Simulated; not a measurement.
# CaK2C2O6, a composed functional: a self-consistent calculation at fixed positions

Program: an electronic-structure code (development build), plane waves with its own PAW datasets. The cell matches entry 9000391 of the Crystallography Open Database, at 1.022 times its volume per atom.

## Input

Lengths are in Å, energies in eV and positions fractional. Keys for the starting density, mixing and convergence are left out.

```yaml
crystal:
  lattice:
    - [2.709717, 4.69336, 0.0]
    - [-2.709717, 4.69336, 0.0]
    - [0.0, -3.128907, 6.084271]
  atoms:
    - { symbol: Ca, position: [0.0, 0.0, 0.0] }
    - { symbol: K, position: [0.213, 0.213, 0.639] }
    - { symbol: K, position: [0.787, 0.787, 0.361] }
    - { symbol: C, position: [0.586, 0.586, 0.758] }
    - { symbol: C, position: [0.414, 0.414, 0.242] }
    - { symbol: O, position: [0.724, 0.31, 0.758] }
    - { symbol: O, position: [0.724, 0.724, 0.758] }
    - { symbol: O, position: [0.31, 0.724, 0.758] }
    - { symbol: O, position: [0.276, 0.69, 0.242] }
    - { symbol: O, position: [0.69, 0.276, 0.242] }
    - { symbol: O, position: [0.276, 0.276, 0.242] }
kpoints:
  mp_grid: { grid: [4, 4, 3], shift: [0.0, 0.0, 0.0] }
magnetization:
  spin_polarized: false
scf:
  occupations: { method: fermi_dirac }
  lower_state_search: "off"
hamiltonian:
  pseudopotentials: { kind: paw }
  xc: { exchange: r2scan, correlation: pbe }
basis:
  ecutwfc: 500
```

## Result

- Free energy: -8830.1941 eV per cell, -802.7449 eV per atom (its zero depends on the PAW datasets)
- Energy extrapolated to zero smearing: -8830.1941 eV per cell
- Valence electrons: 72
- k-points at the start of the run: 17
- Spin: not polarised

Electrons near each atom are the smooth valence density's integral over a sphere (radii in Å: Ca 1.40, K 1.40, C 1.06, O 0.95). The spheres may overlap, only waves up to 11 Å⁻¹ are summed, and the values aren't ionic charges.

| Atom | Electrons |
|---|---|
| Ca 1 | 8.48 |
| K 2 | 7.86 |
| K 3 | 7.86 |
| C 4 | 5.84 |
| C 5 | 5.84 |
| O 6 | 6.00 |
| O 7 | 6.00 |
| O 8 | 6.00 |
| O 9 | 6.00 |
| O 10 | 6.00 |
| O 11 | 6.00 |

Long-wave Fourier components of the smooth valence density, as its integral over the cell times exp(-iG·r), in electrons:

| h k l | d, Å | Re | Im |
|---|---|---|---|
| 0 0 1 | 6.084 | 0.61 | 0.00 |
| 1 1 -1 | 4.545 | -1.85 | 0.00 |
| 0 1 0 | 4.545 | -1.85 | 0.00 |
| 1 0 0 | 4.545 | -1.85 | 0.00 |
| 1 1 0 | 4.174 | 8.69 | 0.00 |
| 0 1 -1 | 4.174 | 8.69 | 0.00 |
| 1 0 -1 | 4.174 | 8.69 | 0.00 |
| 1 1 -2 | 3.272 | -0.12 | 0.00 |
| 0 1 1 | 3.272 | -0.12 | 0.00 |
| 1 0 1 | 3.272 | -0.12 | 0.00 |
| 0 0 2 | 3.042 | -27.6 | 0.00 |
| 0 1 -2 | 2.881 | 24.9 | 0.00 |
| 1 0 -2 | 2.881 | 24.9 | 0.00 |
| 1 1 1 | 2.881 | 24.9 | 0.00 |

This state isn't known to be the ground state.
